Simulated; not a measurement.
# Nb3In6, PBE: a self-consistent calculation at fixed positions

Program: an electronic-structure code (development build), plane waves with its own PAW datasets. The cell is a known structure type with other elements put in, at an estimated volume. It was generated, and needn't be a real material.

## Input

Lengths are in Å, energies in eV and positions fractional. Keys for the starting density, mixing and convergence are left out.

```yaml
crystal:
  lattice:
    - [2.702799, 4.681383, 0.0]
    - [-2.702799, 4.681383, 0.0]
    - [0.0, 0.0, 7.381265]
  atoms:
    - { symbol: Nb, position: [0.5, 0.5, 0.5] }
    - { symbol: Nb, position: [0.5, 0.0, 0.83333] }
    - { symbol: Nb, position: [0.0, 0.5, 0.16667] }
    - { symbol: In, position: [0.16667, 0.16667, 0.5] }
    - { symbol: In, position: [0.83333, 0.33334, 0.83333] }
    - { symbol: In, position: [0.66666, 0.16667, 0.16667] }
    - { symbol: In, position: [0.83333, 0.83333, 0.5] }
    - { symbol: In, position: [0.16667, 0.66666, 0.83333] }
    - { symbol: In, position: [0.33334, 0.83333, 0.16667] }
kpoints:
  mp_grid: { grid: [4, 4, 3], shift: [0.0, 0.0, 0.5] }
magnetization:
  spin_polarized: false
scf:
  occupations: { method: fermi_dirac, width: 0.0165 }
  lower_state_search: "off"
hamiltonian:
  pseudopotentials: { kind: paw }
  xc: pbe
basis:
  ecutwfc: 420
```

## Result

- Free energy: -47241.5227 eV per cell, -5249.0581 eV per atom (its zero depends on the PAW datasets)
- Energy extrapolated to zero smearing: -47241.5171 eV per cell
- Valence electrons: 117
- k-points at the start of the run: 8
- Spin: not polarised

Electrons near each atom are the smooth valence density's integral over a sphere (radii in Å: Nb 1.40, In 1.40). The spheres may overlap, only waves up to 11 Å⁻¹ are summed, and the values aren't ionic charges.

| Atom | Electrons |
|---|---|
| Nb 1 | 11.16 |
| Nb 2 | 11.16 |
| Nb 3 | 11.16 |
| In 4 | 11.63 |
| In 5 | 11.63 |
| In 6 | 11.63 |
| In 7 | 11.63 |
| In 8 | 11.63 |
| In 9 | 11.63 |

Long-wave Fourier components of the smooth valence density, as its integral over the cell times exp(-iG·r), in electrons:

| h k l | d, Å | Re | Im |
|---|---|---|---|
| 1 1 0 | 4.681 | 0.34 | 0.00 |
| 0 1 0 | 4.681 | 0.34 | 0.00 |
| 1 0 0 | 4.681 | 0.34 | 0.00 |
| 1 1 1 | 3.953 | 1.09 | 0.00 |
| 1 1 -1 | 3.953 | 1.09 | 0.00 |
| 0 1 1 | 3.953 | -0.54 | -0.94 |
| 0 1 -1 | 3.953 | -0.54 | 0.94 |
| 1 0 1 | 3.953 | -0.54 | 0.94 |
| 1 0 -1 | 3.953 | -0.54 | -0.94 |
| 0 1 2 | 2.898 | 0.91 | -1.57 |
| 0 1 -2 | 2.898 | 0.91 | 1.57 |
| 1 0 2 | 2.898 | 0.91 | 1.57 |
| 1 0 -2 | 2.898 | 0.91 | -1.57 |
| 1 1 2 | 2.898 | -1.82 | 0.00 |

This state isn't known to be the ground state.
